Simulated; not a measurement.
# LiGeAl, PBEsol: a self-consistent calculation at fixed positions

Program: an electronic-structure code (development build), plane waves with its own PAW datasets. The cell is a known structure type with other elements put in, then strained and with its atoms displaced. It was generated, and needn't be a real material.

## Input

Lengths are in Å, energies in eV and positions fractional. Keys for the starting density, mixing and convergence are left out.

```yaml
crystal:
  lattice:
    - [-0.105359, 2.892363, 3.06518]
    - [3.050484, -0.100116, 3.059938]
    - [2.996097, 2.832733, -0.045729]
  atoms:
    - { symbol: Li, position: [0.50476, 0.515976, 0.493904] }
    - { symbol: Ge, position: [0.9901, 0.013189, 0.022727] }
    - { symbol: Al, position: [0.255685, 0.258083, 0.244725] }
kpoints:
  mp_grid: { grid: [5, 5, 5], shift: [0.5, 0.5, 0.5] }
magnetization:
  spin_polarized: false
scf:
  occupations: { method: fermi_dirac, width: 0.0127 }
  lower_state_search: "off"
hamiltonian:
  pseudopotentials: { kind: paw }
  xc: pbesol
basis:
  ecutwfc: 420
```

## Result

- Free energy: -4981.4275 eV per cell, -1660.4758 eV per atom (its zero depends on the PAW datasets)
- Energy extrapolated to zero smearing: -4981.4275 eV per cell
- Valence electrons: 20
- k-points at the start of the run: 63
- Spin: not polarised

Electrons near each atom are the smooth valence density's integral over a sphere (radii in Å: Li 1.40, Ge 1.40, Al 1.40). The spheres may overlap, only waves up to 11 Å⁻¹ are summed, and the values aren't ionic charges.

| Atom | Electrons |
|---|---|
| Li 1 | 2.75 |
| Ge 2 | 13.00 |
| Al 3 | 2.16 |

Long-wave Fourier components of the smooth valence density, as the integral over the cell of the density times exp(-iG·r), in electrons:

| h k l | d, Å | Re | Im |
|---|---|---|---|
| 1 0 0 | 3.554 | 8.59 | -0.17 |
| 0 1 0 | 3.549 | 8.56 | -1.56 |
| 0 0 1 | 3.459 | 8.42 | -2.37 |
| 1 1 1 | 3.391 | 8.32 | -0.77 |
| 1 1 0 | 3.085 | 11.1 | -0.41 |
| 0 1 1 | 3.072 | 10.9 | -2.30 |
| 1 0 1 | 2.909 | 10.8 | -0.75 |
| 1 0 -1 | 2.196 | 9.13 | 1.48 |
| 1 -1 0 | 2.171 | 9.12 | 1.22 |
| 1 2 1 | 2.159 | 8.90 | -2.16 |
| 0 1 -1 | 2.132 | 9.05 | 0.25 |
| 2 1 1 | 2.102 | 8.90 | -0.93 |
| 1 1 2 | 2.058 | 8.47 | -2.31 |
| 1 -1 -1 | 1.879 | 5.14 | 1.72 |

This state isn't known to be the ground state.
